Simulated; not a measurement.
# Bi4Sb4Br4, LDA: a self-consistent calculation at fixed positions

Program: an electronic-structure code (development build), plane waves with its own PAW datasets. The cell is a known structure type with other elements put in, at an estimated volume. It was generated, and needn't be a real material.

## Input

Lengths are in Å, energies in eV and positions fractional. Keys for the starting density, mixing and convergence are left out.

```yaml
crystal:
  lattice:
    - [8.156081, 0.0, 0.0]
    - [0.0, 9.864587, 0.0]
    - [0.0, 0.0, 4.078041]
  atoms:
    - { symbol: Bi, position: [0.138, 0.135, 0.25] }
    - { symbol: Bi, position: [0.862, 0.865, 0.75] }
    - { symbol: Bi, position: [0.638, 0.365, 0.25] }
    - { symbol: Bi, position: [0.362, 0.635, 0.75] }
    - { symbol: Sb, position: [0.8, 0.04, 0.25] }
    - { symbol: Sb, position: [0.2, 0.96, 0.75] }
    - { symbol: Sb, position: [0.3, 0.46, 0.25] }
    - { symbol: Sb, position: [0.7, 0.54, 0.75] }
    - { symbol: Br, position: [0.48, 0.82, 0.25] }
    - { symbol: Br, position: [0.52, 0.18, 0.75] }
    - { symbol: Br, position: [0.98, 0.68, 0.25] }
    - { symbol: Br, position: [0.02, 0.32, 0.75] }
kpoints:
  mp_grid: { grid: [3, 2, 5], shift: [0.0, 0.5, 0.0] }
magnetization:
  spin_polarized: false
scf:
  occupations: { method: fermi_dirac }
  lower_state_search: "off"
hamiltonian:
  pseudopotentials: { kind: paw }
  xc: lda
basis:
  ecutwfc: 420
```

## Result

- Free energy: -84460.7433 eV per cell, -7038.3953 eV per atom (its zero depends on the PAW datasets)
- Energy extrapolated to zero smearing: -84460.6253 eV per cell
- Valence electrons: 148
- k-points at the start of the run: 6
- Spin: not polarised

Electrons near each atom are the smooth valence density's integral over a sphere (radii in Å: Bi 1.40, Sb 1.40, Br 1.40). The spheres may overlap, only waves up to 11 Å⁻¹ are summed, and the values aren't ionic charges.

| Atom | Electrons |
|---|---|
| Bi 1 | 12.97 |
| Bi 2 | 12.97 |
| Bi 3 | 12.97 |
| Bi 4 | 12.97 |
| Sb 5 | 13.20 |
| Sb 6 | 13.20 |
| Sb 7 | 13.20 |
| Sb 8 | 13.20 |
| Br 9 | 6.08 |
| Br 10 | 6.08 |
| Br 11 | 6.08 |
| Br 12 | 6.08 |

Long-wave Fourier components of the smooth valence density, as its integral over the cell times exp(-iG·r), in electrons:

| h k l | d, Å | Re | Im |
|---|---|---|---|
| 1 1 0 | 6.286 | 27.4 | 0.00 |
| 1 -1 0 | 6.286 | 27.4 | 0.00 |
| 0 2 0 | 4.932 | 23.3 | 0.00 |
| 1 2 0 | 4.221 | -9.52 | 0.00 |
| 1 -2 0 | 4.221 | 9.52 | 0.00 |
| 2 0 0 | 4.078 | -25.1 | 0.00 |
| 0 1 1 | 3.769 | -24.9 | 0.00 |
| 0 1 -1 | 3.769 | 24.9 | 0.00 |
| 2 1 0 | 3.769 | -26.1 | 0.00 |
| 2 -1 0 | 3.769 | 26.1 | 0.00 |
| 1 1 1 | 3.421 | 17.2 | 0.00 |
| 1 1 -1 | 3.421 | -17.2 | 0.00 |
| 1 -1 1 | 3.421 | 17.2 | 0.00 |
| 1 -1 -1 | 3.421 | -17.2 | 0.00 |

This state isn't known to be the ground state.
